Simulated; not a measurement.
# O6Ba2YRu, r2SCAN: a self-consistent calculation at fixed positions

Program: an electronic-structure code (development build), plane waves with its own PAW datasets. The cell is disordered. It was generated, and needn't be a real material.

## Input

Lengths are in Å, energies in eV and positions fractional. Keys for the starting density, mixing and convergence are left out.

```yaml
crystal:
  lattice:
    - [5.123906, -0.360645, 0.44282]
    - [-0.833263, 5.714059, 0.835891]
    - [-0.038789, -0.348333, 5.265128]
  atoms:
    - { symbol: O, position: [0.879546, 0.055279, 0.918697] }
    - { symbol: O, position: [0.378684, 0.599632, 0.374071] }
    - { symbol: O, position: [0.776566, 0.772625, 0.01485] }
    - { symbol: O, position: [0.919326, 0.771525, 0.719366] }
    - { symbol: O, position: [0.198297, 0.75347, 0.542817] }
    - { symbol: O, position: [0.732269, 0.115837, 0.191122] }
    - { symbol: Ba, position: [0.315527, 0.86716, 0.984358] }
    - { symbol: Ba, position: [0.12076, 0.174454, 0.4714] }
    - { symbol: "Y", position: [0.575646, 0.421726, 0.836638] }
    - { symbol: Ru, position: [0.863454, 0.589002, 0.350975] }
kpoints:
  mp_grid: { grid: [4, 3, 4], shift: [0.5, 0.0, 0.0] }
magnetization:
  spin_polarized: false
scf:
  occupations: { method: gaussian, width: 0.0847 }
  lower_state_search: "off"
hamiltonian:
  pseudopotentials: { kind: paw }
  xc: r2scan
basis:
  ecutwfc: 500
```

## Result

- Free energy: -25077.3589 eV per cell, -2507.7359 eV per atom (its zero depends on the PAW datasets)
- Energy extrapolated to zero smearing: -25077.3493 eV per cell
- Valence electrons: 83
- k-points at the start of the run: 24
- Spin: not polarised

Electrons near each atom are the smooth valence density's integral over a sphere (radii in Å: O 0.95, Ba 1.40, Y 1.40, Ru 1.40). The spheres may overlap, only waves up to 11 Å⁻¹ are summed, and the values aren't ionic charges.

| Atom | Electrons |
|---|---|
| O 1 | 5.56 |
| O 2 | 5.56 |
| O 3 | 5.67 |
| O 4 | 5.66 |
| O 5 | 5.64 |
| O 6 | 5.50 |
| Ba 7 | 7.55 |
| Ba 8 | 7.53 |
| Y 9 | 8.86 |
| Ru 10 | 15.03 |

Long-wave Fourier components of the smooth valence density, as its integral over the cell times exp(-iG·r), in electrons:

| h k l | d, Å | Re | Im |
|---|---|---|---|
| 0 1 0 | 5.691 | -4.73 | 16.4 |
| 0 0 1 | 5.233 | -1.82 | -4.60 |
| 1 0 0 | 5.028 | 10.5 | 11.5 |
| 1 -1 0 | 4.225 | 4.79 | -10.7 |
| 0 1 1 | 4.056 | 13.6 | 2.80 |
| 1 0 1 | 3.824 | -4.91 | 8.90 |
| 0 1 -1 | 3.677 | 11.8 | -8.00 |
| 1 0 -1 | 3.455 | -11.9 | 12.6 |
| 1 1 0 | 3.433 | 6.39 | 2.23 |
| 1 -1 1 | 3.307 | 7.67 | 12.5 |
| 1 -1 -1 | 3.268 | -1.12 | -3.10 |
| 1 1 1 | 3.056 | 0.18 | 12.5 |
| 0 2 0 | 2.846 | -2.53 | -11.8 |
| 1 -2 0 | 2.729 | -11.9 | 14.1 |

This state isn't known to be the ground state.
